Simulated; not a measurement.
# La2Ni2O2Si2, r2SCAN +U: a self-consistent calculation at fixed positions

Program: an electronic-structure code (development build), plane waves with its own PAW datasets. The cell is a known structure type with other elements put in, then strained and with its atoms displaced. It was generated, and needn't be a real material.

## Input

Lengths are in Å, energies in eV and positions fractional. Keys for the starting density, mixing and convergence are left out.

```yaml
crystal:
  lattice:
    - [4.05765, -0.039999, 0.109989]
    - [-0.039999, 4.083457, -0.003041]
    - [0.22019, -0.006087, 8.047547]
  atoms:
    - { symbol: La, position: [0.226386, 0.261827, 0.175056] }
    - { symbol: La, position: [0.738254, 0.739665, 0.853402] }
    - { symbol: Ni, position: [0.721962, 0.23784, 0.500261] }
    - { symbol: Ni, position: [0.275567, 0.738324, 0.511983] }
    - { symbol: O, position: [0.756671, 0.253219, 0.007401] }
    - { symbol: O, position: [0.283791, 0.730696, 0.004891] }
    - { symbol: Si, position: [0.24613, 0.235648, 0.62953] }
    - { symbol: Si, position: [0.742894, 0.721955, 0.390799] }
kpoints:
  mp_grid: { grid: [5, 5, 3], shift: [0.5, 0.0, 0.0] }
magnetization:
  spin_polarized: true
scf:
  occupations: { method: fermi_dirac }
hamiltonian:
  pseudopotentials: { kind: paw }
  xc: r2scan
  hubbard:
    projectors: all-electron-ortho-atomic
    sites: [{ species: Ni, l: d, u_eff: 4.8 }]
basis:
  ecutwfc: 500
```

## Result

- Free energy: -26639.9329 eV per cell, -3329.9916 eV per atom (its zero depends on the PAW datasets)
- Energy extrapolated to zero smearing: -26639.8876 eV per cell
- Valence electrons: 78
- k-points at the start of the run: 38
- Spin: collinear, with every site's spin moment under 0.01 μB

Electrons near each atom are the smooth valence density's integral over a sphere (radii in Å: La 1.40, Ni 1.38, O 0.95, Si 1.40). The spheres may overlap, only waves up to 11 Å⁻¹ are summed, and the values aren't ionic charges.

| Atom | Electrons |
|---|---|
| La 1 | 8.20 |
| La 2 | 8.31 |
| Ni 3 | 18.20 |
| Ni 4 | 18.20 |
| O 5 | 5.71 |
| O 6 | 5.74 |
| Si 7 | 3.62 |
| Si 8 | 3.78 |

Long-wave Fourier components of the smooth valence density, as its integral over the cell times exp(-iG·r), in electrons:

| h k l | d, Å | Re | Im |
|---|---|---|---|
| 0 0 1 | 8.039 | -17.9 | 0.32 |
| 0 1 0 | 4.083 | -1.73 | -0.03 |
| 1 0 0 | 4.053 | -5.68 | 0.17 |
| 0 0 2 | 4.019 | 36.2 | -2.23 |
| 1 0 1 | 3.700 | -1.25 | -0.31 |
| 0 1 -1 | 3.641 | 6.87 | 0.35 |
| 0 1 1 | 3.639 | -8.91 | 1.01 |
| 1 0 -1 | 3.542 | 9.58 | 1.84 |
| 1 0 2 | 2.935 | -16.2 | 1.24 |
| 1 -1 0 | 2.905 | -25.9 | 4.02 |
| 0 1 -2 | 2.865 | 6.14 | 1.30 |
| 0 1 2 | 2.863 | -6.92 | 1.14 |
| 1 1 0 | 2.849 | 26.0 | 0.39 |
| 1 0 -2 | 2.779 | 4.11 | 1.82 |

This state isn't known to be the ground state.
